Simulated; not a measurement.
# Au2Sr2Sb2, PBE: a self-consistent calculation at fixed positions

Program: an electronic-structure code (development build), plane waves with its own PAW datasets. The cell is strained, with displaced atoms. It was generated, and needn't be a real material.

## Input

Lengths are in Å, energies in eV and positions fractional. Keys for the starting density, mixing and convergence are left out.

```yaml
crystal:
  lattice:
    - [2.359004, 4.085992, -0.002958]
    - [-2.352639, 4.082317, -0.008928]
    - [0.011113, -0.012773, 8.779056]
  atoms:
    - { symbol: Au, position: [0.010484, 0.983529, 0.999252] }
    - { symbol: Au, position: [0.979464, 0.04366, 0.531307] }
    - { symbol: Sr, position: [0.332452, 0.333209, 0.245259] }
    - { symbol: Sr, position: [0.718312, 0.657188, 0.756845] }
    - { symbol: Sb, position: [0.351272, 0.317931, 0.765308] }
    - { symbol: Sb, position: [0.669273, 0.642487, 0.246129] }
kpoints:
  mp_grid: { grid: [5, 5, 2], shift: [0.0, 0.5, 0.0] }
magnetization:
  spin_polarized: false
scf:
  occupations: { method: fermi_dirac }
  lower_state_search: "off"
hamiltonian:
  pseudopotentials: { kind: paw }
  xc: pbe
basis:
  ecutwfc: 420
```

## Result

- Free energy: -46353.9924 eV per cell, -7725.6654 eV per atom (its zero depends on the PAW datasets)
- Energy extrapolated to zero smearing: -46353.9572 eV per cell
- Valence electrons: 88
- k-points at the start of the run: 26
- Spin: not polarised

Electrons near each atom are the smooth valence density's integral over a sphere (radii in Å: Au 1.40, Sr 1.40, Sb 1.40). The spheres may overlap, only waves up to 11 Å⁻¹ are summed, and the values aren't ionic charges.

| Atom | Electrons |
|---|---|
| Au 1 | 17.66 |
| Au 2 | 17.67 |
| Sr 3 | 8.32 |
| Sr 4 | 8.35 |
| Sb 5 | 13.27 |
| Sb 6 | 13.27 |

Long-wave Fourier components of the smooth valence density, as the integral over the cell of the density times exp(-iG·r), in electrons:

| h k l | d, Å | Re | Im |
|---|---|---|---|
| 0 0 1 | 8.779 | 2.67 | 3.51 |
| 0 0 2 | 4.389 | -7.09 | -3.83 |
| 1 1 0 | 4.084 | 11.8 | -1.16 |
| 1 0 0 | 4.084 | 12.7 | 2.41 |
| 0 1 0 | 4.079 | 10.5 | -4.03 |
| 1 1 -1 | 3.707 | 8.81 | 2.65 |
| 1 0 1 | 3.704 | 5.95 | 0.22 |
| 0 1 -1 | 3.704 | -8.59 | -0.15 |
| 1 0 -1 | 3.702 | -6.97 | -6.48 |
| 1 1 1 | 3.699 | -9.72 | 3.53 |
| 0 1 1 | 3.694 | 8.38 | 8.98 |
| 1 1 -2 | 2.994 | 37.6 | 3.89 |
| 0 1 -2 | 2.993 | 36.0 | 4.12 |
| 1 0 2 | 2.991 | 36.7 | -5.69 |

This state isn't known to be the ground state.
